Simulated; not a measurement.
# Si4Gd4Co2, PBE: a self-consistent calculation at fixed positions

Program: an electronic-structure code (development build), plane waves with its own PAW datasets. The cell is disordered. It was generated, and needn't be a real material.

## Input

Lengths are in Å, energies in eV and positions fractional. Keys for the starting density, mixing and convergence are left out.

```yaml
crystal:
  lattice:
    - [5.603394, -0.486084, -1.238444]
    - [1.287552, 5.942622, -1.228696]
    - [-0.180987, -0.480971, 6.517463]
  atoms:
    - { symbol: Si, position: [0.227495, 0.896778, 0.479409] }
    - { symbol: Si, position: [0.920775, 0.097617, 0.665818] }
    - { symbol: Gd, position: [0.953794, 0.246598, 0.304361] }
    - { symbol: Gd, position: [0.247469, 0.587537, 0.739757] }
    - { symbol: Gd, position: [0.54601, 0.067394, 0.863885] }
    - { symbol: Gd, position: [0.906287, 0.696031, 0.107856] }
    - { symbol: Co, position: [0.709269, 0.56231, 0.624271] }
    - { symbol: Co, position: [0.473605, 0.231719, 0.432289] }
    - { symbol: Si, position: [0.614545, 0.843929, 0.420703] }
    - { symbol: Si, position: [0.500937, 0.525218, 0.149992] }
kpoints:
  mp_grid: { grid: [3, 3, 3], shift: [0.0, 0.0, 0.5] }
magnetization:
  spin_polarized: false
scf:
  occupations: { method: fermi_dirac }
  lower_state_search: "off"
hamiltonian:
  pseudopotentials: { kind: paw }
  xc: pbe
basis:
  ecutwfc: 420
```

## Result

- Free energy: -50096.4388 eV per cell, -5009.6439 eV per atom (its zero depends on the PAW datasets)
- Energy extrapolated to zero smearing: -50094.8295 eV per cell
- Valence electrons: 122
- k-points at the start of the run: 14
- Spin: not polarised

Electrons near each atom are the smooth valence density's integral over a sphere (radii in Å: Si 1.40, Gd 1.40, Co 1.39). The spheres may overlap, only waves up to 11 Å⁻¹ are summed, and the values aren't ionic charges.

| Atom | Electrons |
|---|---|
| Si 1 | 3.61 |
| Si 2 | 3.27 |
| Gd 3 | 15.99 |
| Gd 4 | 15.93 |
| Gd 5 | 15.97 |
| Gd 6 | 15.99 |
| Co 7 | 16.50 |
| Co 8 | 16.50 |
| Si 9 | 3.68 |
| Si 10 | 3.35 |

Long-wave Fourier components of the smooth valence density, as its integral over the cell times exp(-iG·r), in electrons:

| h k l | d, Å | Re | Im |
|---|---|---|---|
| 0 0 1 | 6.160 | -14.9 | 5.75 |
| 0 1 0 | 5.933 | -13.1 | -5.74 |
| 1 0 0 | 5.566 | -8.59 | 14.8 |
| 0 1 -1 | 4.918 | 23.5 | 25.4 |
| 1 0 -1 | 4.616 | 2.77 | 22.4 |
| 1 1 0 | 4.293 | -12.1 | 12.4 |
| 1 1 -1 | 4.245 | -1.53 | 11.7 |
| 1 -1 0 | 3.860 | -8.19 | -14.3 |
| 0 1 1 | 3.830 | -6.28 | 9.38 |
| 1 0 1 | 3.771 | 16.8 | -19.7 |
| 1 -1 1 | 3.301 | -12.5 | -3.60 |
| 1 -1 -1 | 3.241 | -5.43 | 13.8 |
| 0 0 2 | 3.080 | -8.97 | 1.48 |
| 1 1 1 | 3.075 | -15.2 | 13.6 |

This state isn't known to be the ground state.
